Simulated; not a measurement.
# Co2SnSc, HSE06: a self-consistent calculation at fixed positions

Program: an electronic-structure code (development build), plane waves with its own PAW datasets. The cell is a crystal's, with a point defect. It was generated, and needn't be a real material.

## Input

Lengths are in Å, energies in eV and positions fractional. Keys for the starting density, mixing and convergence are left out.

```yaml
crystal:
  lattice:
    - [0.010827, 3.141373, 3.113981]
    - [3.216994, -0.012124, 3.136931]
    - [3.174171, 3.121501, 0.030699]
  atoms:
    - { symbol: Co, position: [0.288424, 0.273258, 0.257729] }
    - { symbol: Sn, position: [0.718499, 0.722708, 0.744281] }
    - { symbol: Sc, position: [0.495335, 0.543386, 0.511326] }
    - { symbol: Co, position: [0.945262, 0.045076, 0.967601] }
kpoints:
  mp_grid: { grid: [3, 3, 3], shift: [0, 0, 0] }
magnetization:
  spin_polarized: false
scf:
  occupations: { method: methfessel_paxton, width: 0.2216 }
hamiltonian:
  pseudopotentials: { kind: paw }
  xc: hse06
basis:
  ecutwfc: 420
```

## Result

The hybrid ran on the mesh above. Its free energy and density were then corrected to a 5×5×5 mesh, by adding the change that a PBE run showed between the two meshes.

- Free energy: -18409.7224 eV per cell, -4602.4306 eV per atom (its zero depends on the PAW datasets)
- Valence electrons: 59
- k-points at the start of the run: 14
- Spin: not polarised

Electrons near each atom are the smooth valence density's integral over a sphere (radii in Å: Co 1.39, Sn 1.40, Sc 1.40). The spheres may overlap, only waves up to 11 Å⁻¹ are summed, and the values aren't ionic charges.

| Atom | Electrons |
|---|---|
| Co 1 | 16.69 |
| Sn 2 | 12.62 |
| Sc 3 | 9.85 |
| Co 4 | 16.76 |

Long-wave Fourier components of the smooth valence density, as the integral over the cell of the density times exp(-iG·r), in electrons:

| h k l | d, Å | Re | Im |
|---|---|---|---|
| 0 1 0 | 3.662 | 2.58 | -6.21 |
| 1 1 1 | 3.643 | 16.0 | 9.74 |
| 1 0 0 | 3.626 | 0.53 | 0.33 |
| 0 0 1 | 3.596 | 5.24 | -1.01 |
| 0 1 1 | 3.190 | -1.93 | -2.54 |
| 1 0 1 | 3.137 | -3.12 | 8.27 |
| 1 1 0 | 3.110 | -0.58 | 1.03 |
| 1 -1 0 | 2.248 | 29.6 | 6.75 |
| 1 2 1 | 2.246 | 28.0 | -5.20 |
| 1 1 2 | 2.225 | 28.1 | 0.68 |
| 2 1 1 | 2.212 | 25.8 | 1.50 |
| 1 0 -1 | 2.208 | 31.0 | 0.86 |
| 0 1 -1 | 2.206 | 29.9 | -6.01 |
| 0 2 1 | 1.930 | 10.4 | 3.00 |

This state isn't known to be the ground state. Spin polarisation was switched off, and a magnetic state may lie much lower.
